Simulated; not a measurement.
# Zr2B4, PBE with spin-orbit coupling: a self-consistent calculation at fixed positions

Program: an electronic-structure code (development build), plane waves with its own PAW datasets. The cell is a known structure type with other elements put in, at an estimated volume, with no exact symmetry. It was generated, and needn't be a real material.

## Input

Lengths are in Å, energies in eV and positions fractional. Keys for the starting density, mixing and convergence are left out.

```yaml
crystal:
  lattice:
    - [1.63962906, 2.76763653, -3.68225585]
    - [-1.69512576, 2.77537187, -0.01888761]
    - [1.68091578, 2.74286088, 3.68152538]
  atoms:
    - { symbol: Zr, position: [0.017719, 0.956442, 0.02709] }
    - { symbol: Zr, position: [0.516376, 0.960664, 0.516695] }
    - { symbol: B, position: [0.424067, 0.360994, 0.898691] }
    - { symbol: B, position: [0.902161, 0.356386, 0.409859] }
    - { symbol: B, position: [0.102769, 0.62164, 0.589785] }
    - { symbol: B, position: [0.61838, 0.63181, 0.086849] }
kpoints:
  mp_grid: { grid: [4, 6, 4], shift: [0.0, 0.0, 0.5] }
magnetization:
  noncollinear: true
  spin_orbit: true
scf:
  occupations: { method: cold, width: 0.0313 }
hamiltonian:
  pseudopotentials: { kind: paw_fr }
  xc: pbe
basis:
  ecutwfc: 420
```

## Result

- Free energy: -8998.1250 eV per cell, -1499.6875 eV per atom (its zero depends on the PAW datasets)
- Energy extrapolated to zero smearing: -8998.1249 eV per cell
- Valence electrons: 36
- k-points at the start of the run: 48
- Spin: spinor wavefunctions, with every site's spin moment under 0.01 μB

Electrons near each atom are the smooth valence density's integral over a sphere (radii in Å: Zr 1.40, B 1.15). The spheres may overlap, only waves up to 11 Å⁻¹ are summed, and the values aren't ionic charges.

| Atom | Electrons |
|---|---|
| Zr 1 | 10.15 |
| Zr 2 | 10.17 |
| B 3 | 3.01 |
| B 4 | 3.08 |
| B 5 | 3.02 |
| B 6 | 3.07 |

Long-wave Fourier components of the smooth valence density, as its integral over the cell times exp(-iG·r), in electrons:

| h k l | d, Å | Re | Im |
|---|---|---|---|
| 0 0 1 | 4.523 | -0.15 | -0.40 |
| 1 0 0 | 4.497 | -0.03 | 0.36 |
| 1 0 -1 | 3.682 | 7.52 | 1.19 |
| 1 1 0 | 2.984 | -0.02 | 0.05 |
| 0 1 1 | 2.959 | 0.15 | -0.21 |
| 0 1 0 | 2.884 | 7.29 | 2.76 |
| 1 0 1 | 2.853 | 8.86 | -2.61 |
| 1 1 1 | 2.765 | 8.37 | 0.19 |
| 1 1 -1 | 2.285 | 9.76 | 2.18 |
| 0 0 2 | 2.262 | 8.76 | -2.06 |
| 1 0 -2 | 2.260 | 0.01 | 0.72 |
| 1 -1 -1 | 2.256 | 9.84 | -2.09 |
| 2 0 -1 | 2.250 | 0.01 | -0.14 |
| 2 0 0 | 2.249 | 8.50 | -1.79 |

This state isn't known to be the ground state.
